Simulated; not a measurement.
# Ga4Se4, r2SCAN: a self-consistent calculation at fixed positions

Program: an electronic-structure code (development build), plane waves with its own PAW datasets. The cell is a known structure type with other elements put in, at an estimated volume. It was generated, and needn't be a real material.

## Input

Lengths are in Å, energies in eV and positions fractional. Keys for the starting density, mixing and convergence are left out.

```yaml
crystal:
  lattice:
    - [1.886889, 3.268186, 0.0]
    - [-1.886889, 3.268186, 0.0]
    - [0.0, 0.0, 16.316193]
  atoms:
    - { symbol: Ga, position: [0.33333, 0.33334, 0.17] }
    - { symbol: Ga, position: [0.66666, 0.66667, 0.67] }
    - { symbol: Ga, position: [0.33333, 0.33334, 0.33] }
    - { symbol: Ga, position: [0.66667, 0.66667, 0.83] }
    - { symbol: Se, position: [0.33333, 0.33334, 0.6] }
    - { symbol: Se, position: [0.66666, 0.66667, 0.1] }
    - { symbol: Se, position: [0.33333, 0.33334, 0.9] }
    - { symbol: Se, position: [0.66667, 0.66667, 0.4] }
kpoints:
  mp_grid: { grid: [6, 6, 2], shift: [0.0, 0.0, 0.0] }
magnetization:
  spin_polarized: false
scf:
  occupations: { method: fermi_dirac }
  lower_state_search: "off"
hamiltonian:
  pseudopotentials: { kind: paw }
  xc: r2scan
basis:
  ecutwfc: 500
```

## Result

- Free energy: -37078.9126 eV per cell, -4634.8641 eV per atom (its zero depends on the PAW datasets)
- Energy extrapolated to zero smearing: -37078.9125 eV per cell
- Valence electrons: 116
- k-points at the start of the run: 14
- Spin: not polarised

Electrons near each atom are the smooth valence density's integral over a sphere (radii in Å: Ga 1.40, Se 1.40). The spheres may overlap, only waves up to 11 Å⁻¹ are summed, and the values aren't ionic charges.

| Atom | Electrons |
|---|---|
| Ga 1 | 12.03 |
| Ga 2 | 12.03 |
| Ga 3 | 12.03 |
| Ga 4 | 12.03 |
| Se 5 | 15.08 |
| Se 6 | 15.08 |
| Se 7 | 15.08 |
| Se 8 | 15.08 |

Long-wave Fourier components of the smooth valence density, as its integral over the cell times exp(-iG·r), in electrons:

| h k l | d, Å | Re | Im |
|---|---|---|---|
| 0 0 2 | 8.158 | -7.47 | 0.00 |
| 0 0 4 | 4.079 | -58.7 | 0.00 |
| 1 1 0 | 3.268 | -42.1 | 0.00 |
| 0 1 0 | 3.268 | -42.1 | 0.00 |
| 1 0 0 | 3.268 | -42.1 | 0.00 |
| 1 1 1 | 3.204 | 5.31 | 0.00 |
| 1 1 -1 | 3.204 | -5.31 | 0.00 |
| 0 1 1 | 3.204 | -5.31 | 0.00 |
| 0 1 -1 | 3.204 | 5.31 | 0.00 |
| 1 0 1 | 3.204 | -5.31 | 0.00 |
| 1 0 -1 | 3.204 | 5.31 | 0.00 |
| 1 1 2 | 3.034 | 3.13 | 0.00 |
| 1 1 -2 | 3.034 | 3.13 | 0.00 |
| 0 1 2 | 3.034 | 3.13 | 0.00 |

This state isn't known to be the ground state.
